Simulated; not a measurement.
# Cs2O4F8P2, a composed functional: a self-consistent calculation at fixed positions

Program: an electronic-structure code (development build), plane waves with its own PAW datasets. The cell is a known structure type with other elements put in, then strained and with its atoms displaced. It was generated, and needn't be a real material.

## Input

Lengths are in Å, energies in eV and positions fractional. Keys for the starting density, mixing and convergence are left out.

```yaml
crystal:
  lattice:
    - [5.874458, 0.060695, 0.035504]
    - [2.883881, 7.293329, -0.124374]
    - [0.428082, 3.717627, 6.613722]
  atoms:
    - { symbol: Cs, position: [0.205499, 0.09983, 0.703942] }
    - { symbol: Cs, position: [0.784287, 0.90066, 0.312547] }
    - { symbol: O, position: [0.752741, 0.486923, 0.350704] }
    - { symbol: O, position: [0.299078, 0.543068, 0.631389] }
    - { symbol: O, position: [0.370904, 0.757856, 0.153607] }
    - { symbol: O, position: [0.628281, 0.243154, 0.841332] }
    - { symbol: F, position: [0.523404, 0.560686, 0.259333] }
    - { symbol: F, position: [0.495534, 0.458943, 0.747561] }
    - { symbol: F, position: [0.415112, 0.411269, 0.237954] }
    - { symbol: F, position: [0.604194, 0.61341, 0.754983] }
    - { symbol: F, position: [0.164794, 0.286309, 0.166913] }
    - { symbol: F, position: [0.860659, 0.70717, 0.8394] }
    - { symbol: F, position: [0.95308, 0.322309, 0.022724] }
    - { symbol: F, position: [0.081504, 0.660035, 0.966693] }
    - { symbol: P, position: [0.189072, 0.475378, 0.098523] }
    - { symbol: P, position: [0.792571, 0.551258, 0.89095] }
kpoints:
  mp_grid: { grid: [4, 3, 3], shift: [0.5, 0.0, 0.0] }
magnetization:
  spin_polarized: false
scf:
  occupations: { method: fermi_dirac }
  lower_state_search: "off"
hamiltonian:
  pseudopotentials: { kind: paw }
  xc: { exchange: { rpbe: 0.25, slater: 0.75 }, correlation: lyp }
basis:
  ecutwfc: 420
```

## Result

- Free energy: -20942.2001 eV per cell, -1308.8875 eV per atom (its zero depends on the PAW datasets)
- Energy extrapolated to zero smearing: -20942.1291 eV per cell
- Valence electrons: 108
- k-points at the start of the run: 18
- Spin: not polarised

Electrons near each atom are the smooth valence density's integral over a sphere (radii in Å: Cs 1.40, O 0.95, F 0.96, P 1.39). The spheres may overlap, only waves up to 11 Å⁻¹ are summed, and the values aren't ionic charges.

| Atom | Electrons |
|---|---|
| Cs 1 | 6.64 |
| Cs 2 | 6.64 |
| O 3 | 5.70 |
| O 4 | 5.94 |
| O 5 | 5.76 |
| O 6 | 5.61 |
| F 7 | 7.21 |
| F 8 | 7.29 |
| F 9 | 6.94 |
| F 10 | 7.13 |
| F 11 | 7.11 |
| F 12 | 7.27 |
| F 13 | 6.98 |
| F 14 | 7.32 |
| P 15 | 12.43 |
| P 16 | 12.35 |

Long-wave Fourier components of the smooth valence density, as its integral over the cell times exp(-iG·r), in electrons:

| h k l | d, Å | Re | Im |
|---|---|---|---|
| 0 0 1 | 6.682 | 20.9 | 0.28 |
| 0 1 0 | 6.402 | -39.7 | 2.64 |
| 0 1 1 | 6.363 | -12.5 | -0.56 |
| 1 0 0 | 5.394 | -8.14 | 0.01 |
| 1 1 0 | 5.263 | 5.34 | -2.24 |
| 1 1 1 | 4.785 | -7.24 | 1.84 |
| 1 0 -1 | 4.495 | 17.8 | -1.83 |
| 1 0 1 | 3.952 | 5.50 | -1.60 |
| 0 1 -1 | 3.810 | -3.19 | -1.46 |
| 0 1 2 | 3.785 | 2.73 | -0.94 |
| 1 2 1 | 3.724 | 24.2 | -3.15 |
| 1 1 -1 | 3.693 | -3.86 | -0.93 |
| 1 -1 -1 | 3.664 | -27.4 | 0.41 |
| 0 2 1 | 3.632 | 2.90 | -1.82 |

This state isn't known to be the ground state.
